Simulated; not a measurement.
# Zn2CoS2, r2SCAN: a self-consistent calculation at fixed positions

Program: an electronic-structure code (development build), plane waves with its own PAW datasets. The cell is a known structure type with other elements put in, then strained and with its atoms displaced. It was generated, and needn't be a real material.

## Input

Lengths are in Å, energies in eV and positions fractional. Keys for the starting density, mixing and convergence are left out.

```yaml
crystal:
  lattice:
    - [0.008115, 0.000655, 2.973276]
    - [3.887915, -2.942256, 1.496582]
    - [3.86839, 2.927156, -1.475402]
  atoms:
    - { symbol: Zn, position: [0.533659, 0.673582, 0.672642] }
    - { symbol: Zn, position: [0.49143, 0.31123, 0.316173] }
    - { symbol: Co, position: [8.9e-05, 0.999778, 0.98256] }
    - { symbol: S, position: [0.711304, 0.77835, 0.213033] }
    - { symbol: S, position: [0.30989, 0.193114, 0.786462] }
kpoints:
  mp_grid: { grid: [7, 4, 4], shift: [0.5, 0.0, 0.5] }
magnetization:
  spin_polarized: false
scf:
  occupations: { method: fermi_dirac, width: 0.0133 }
  lower_state_search: "off"
hamiltonian:
  pseudopotentials: { kind: paw }
  xc: r2scan
basis:
  ecutwfc: 500
```

## Result

- Free energy: -13591.7706 eV per cell, -2718.3541 eV per atom (its zero depends on the PAW datasets)
- Energy extrapolated to zero smearing: -13591.7698 eV per cell
- Valence electrons: 53
- k-points at the start of the run: 56
- Spin: not polarised

Electrons near each atom are the smooth valence density's integral over a sphere (radii in Å: Zn 1.40, Co 1.39, S 1.32). The spheres may overlap, only waves up to 11 Å⁻¹ are summed, and the values aren't ionic charges.

| Atom | Electrons |
|---|---|
| Zn 1 | 11.11 |
| Zn 2 | 11.11 |
| Co 3 | 18.86 |
| S 4 | 6.06 |
| S 5 | 6.45 |

Long-wave Fourier components of the smooth valence density, as its integral over the cell times exp(-iG·r), in electrons:

| h k l | d, Å | Re | Im |
|---|---|---|---|
| 0 1 0 | 4.689 | 8.66 | -0.18 |
| 0 0 1 | 4.672 | 7.92 | 1.33 |
| 0 1 1 | 3.878 | 9.39 | 1.24 |
| 0 1 -1 | 2.935 | 24.7 | -1.56 |
| 1 1 0 | 2.781 | 12.4 | -0.25 |
| 1 0 -1 | 2.771 | 16.4 | -2.05 |
| 1 0 0 | 2.653 | -4.79 | 1.30 |
| 1 1 -1 | 2.652 | -4.33 | -0.29 |
| 0 2 1 | 2.369 | 25.8 | 3.22 |
| 0 1 2 | 2.363 | 25.4 | 4.14 |
| 0 2 0 | 2.345 | -0.98 | -1.35 |
| 0 0 2 | 2.336 | -0.97 | 1.76 |
| 1 2 0 | 2.196 | 20.1 | 0.13 |
| 1 1 1 | 2.193 | 19.7 | 1.17 |

This state isn't known to be the ground state.
